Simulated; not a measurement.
# In2Co3S2Cr4P4, a composed functional: a self-consistent calculation at fixed positions

Program: an electronic-structure code (development build), plane waves with its own PAW datasets. The cell is a stack of two films. It was generated, and needn't be a real material.

## Input

Lengths are in Å, energies in eV and positions fractional. Keys for the starting density, mixing and convergence are left out.

```yaml
crystal:
  lattice:
    - [5.603209, -0.056966, 0.023779]
    - [0.059052, -5.500383, 0.061035]
    - [0.033527, -0.083012, 7.912246]
  atoms:
    - { symbol: In, position: [0.517796, 0.712286, 0.36379] }
    - { symbol: Co, position: [0.237302, 0.465235, 0.139282] }
    - { symbol: Co, position: [0.028289, 0.723225, 0.36652] }
    - { symbol: Co, position: [0.255924, 0.964816, 0.135995] }
    - { symbol: S, position: [0.537491, 0.202617, 0.158222] }
    - { symbol: S, position: [0.924105, 0.717977, 0.122814] }
    - { symbol: In, position: [0.010909, 0.204474, 0.382559] }
    - { symbol: Cr, position: [0.629347, 0.88829, 0.845716] }
    - { symbol: Cr, position: [0.608639, 0.55818, 0.65011] }
    - { symbol: Cr, position: [0.136912, 0.390828, 0.648061] }
    - { symbol: Cr, position: [0.140566, 0.060917, 0.863482] }
    - { symbol: P, position: [0.816864, 0.349462, 0.874565] }
    - { symbol: P, position: [0.428075, 0.098284, 0.657033] }
    - { symbol: P, position: [0.935832, 0.850377, 0.665246] }
    - { symbol: P, position: [0.317512, 0.603239, 0.849713] }
kpoints:
  mp_grid: { grid: [3, 4, 3], shift: [0.0, 0.5, 0.5] }
magnetization:
  spin_polarized: false
scf:
  occupations: { method: gaussian, width: 0.0242 }
  lower_state_search: "off"
hamiltonian:
  pseudopotentials: { kind: paw }
  xc:
    exchange: { pbe: { weight: 1.0, kappa: 0.999, mu: 0.2038 } }
    correlation: lda
basis:
  ecutwfc: 420
```

## Result

- Free energy: -45245.1823 eV per cell, -3016.3455 eV per atom (its zero depends on the PAW datasets)
- Energy extrapolated to zero smearing: -45245.1795 eV per cell
- Valence electrons: 165
- k-points at the start of the run: 18
- Spin: not polarised

Electrons near each atom are the smooth valence density's integral over a sphere (radii in Å: In 1.40, Co 1.39, S 1.32, Cr 1.40, P 1.39). The spheres may overlap, only waves up to 11 Å⁻¹ are summed, and the values aren't ionic charges.

| Atom | Electrons |
|---|---|
| In 1 | 11.55 |
| Co 2 | 16.92 |
| Co 3 | 17.00 |
| Co 4 | 17.09 |
| S 5 | 5.49 |
| S 6 | 5.66 |
| In 7 | 11.57 |
| Cr 8 | 13.76 |
| Cr 9 | 13.69 |
| Cr 10 | 13.75 |
| Cr 11 | 13.76 |
| P 12 | 4.47 |
| P 13 | 4.84 |
| P 14 | 4.77 |
| P 15 | 4.83 |

Long-wave Fourier components of the smooth valence density, as its integral over the cell times exp(-iG·r), in electrons:

| h k l | d, Å | Re | Im |
|---|---|---|---|
| 0 0 1 | 7.911 | 1.85 | -6.02 |
| 1 0 0 | 5.602 | 13.4 | -32.2 |
| 0 1 0 | 5.499 | -1.80 | 15.5 |
| 1 0 1 | 4.590 | -29.0 | -27.3 |
| 0 1 1 | 4.561 | 30.3 | -4.53 |
| 1 0 -1 | 4.554 | 12.1 | -3.37 |
| 0 1 -1 | 4.470 | 9.38 | -7.22 |
| 1 1 0 | 3.966 | -12.0 | -12.5 |
| 0 0 2 | 3.955 | -23.5 | -2.17 |
| 1 -1 0 | 3.884 | 15.8 | 9.03 |
| 1 1 1 | 3.576 | 11.0 | -6.42 |
| 1 1 -1 | 3.515 | -15.3 | 10.5 |
| 1 -1 -1 | 3.500 | 6.67 | -19.4 |
| 1 -1 1 | 3.473 | -16.2 | 8.69 |

This state isn't known to be the ground state.
